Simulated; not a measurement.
# TeO2Au2, PBE0: a self-consistent calculation at fixed positions

Program: an electronic-structure code (development build), plane waves with its own PAW datasets. The cell is a known structure type with other elements put in, at an estimated volume. It was generated, and needn't be a real material.

## Input

Lengths are in Å, energies in eV and positions fractional. Keys for the starting density, mixing and convergence are left out.

```yaml
crystal:
  lattice:
    - [0.0, 3.630212, 0.0]
    - [3.630212, 0.0, 0.0]
    - [1.815106, 1.815106, -5.743088]
  atoms:
    - { symbol: Te, position: [0.0, 0.0, 0.0] }
    - { symbol: O, position: [0.25, 0.75, 0.5] }
    - { symbol: O, position: [0.75, 0.25, 0.5] }
    - { symbol: Au, position: [0.33969, 0.33969, 0.32062] }
    - { symbol: Au, position: [0.66031, 0.66031, 0.67938] }
kpoints:
  mp_grid: { grid: [3, 3, 2], shift: [0, 0, 0] }
magnetization:
  spin_polarized: false
scf:
  occupations: { method: gaussian, width: 0.0554 }
hamiltonian:
  pseudopotentials: { kind: paw }
  xc: pbe0
basis:
  ecutwfc: 420
```

## Result

The hybrid ran on the mesh above. Its free energy and density were then corrected to a 5×5×3 mesh, by adding the change that a PBE run showed between the two meshes.

- Free energy: -34407.0356 eV per cell, -6881.4071 eV per atom (its zero depends on the PAW datasets)
- Valence electrons: 66
- k-points at the start of the run: 8
- Spin: not polarised

Electrons near each atom are the smooth valence density's integral over a sphere (radii in Å: Te 1.40, O 0.95, Au 1.40). The spheres may overlap, only waves up to 11 Å⁻¹ are summed, and the values aren't ionic charges.

| Atom | Electrons |
|---|---|
| Te 1 | 13.92 |
| O 2 | 5.69 |
| O 3 | 5.69 |
| Au 4 | 18.05 |
| Au 5 | 18.05 |

Long-wave Fourier components of the smooth valence density, as its integral over the cell times exp(-iG·r), in electrons:

| h k l | d, Å | Re | Im |
|---|---|---|---|
| 0 0 1 | 5.743 | -11.6 | 0.00 |
| 0 1 0 | 3.461 | -3.49 | 0.00 |
| 0 1 1 | 3.461 | -3.48 | 0.00 |
| 1 0 0 | 3.461 | -3.49 | 0.00 |
| 1 0 1 | 3.461 | -3.48 | 0.00 |
| 0 0 2 | 2.872 | 3.12 | 0.00 |
| 0 1 2 | 2.634 | 28.6 | 0.00 |
| 0 1 -1 | 2.634 | 28.6 | 0.00 |
| 1 0 2 | 2.634 | 28.6 | 0.00 |
| 1 0 -1 | 2.634 | 28.6 | 0.00 |
| 1 1 1 | 2.567 | 20.3 | 0.00 |
| 1 -1 0 | 2.567 | 20.3 | 0.00 |
| 1 1 0 | 2.344 | 6.79 | 0.00 |
| 1 1 2 | 2.344 | 6.79 | 0.00 |

This state isn't known to be the ground state.
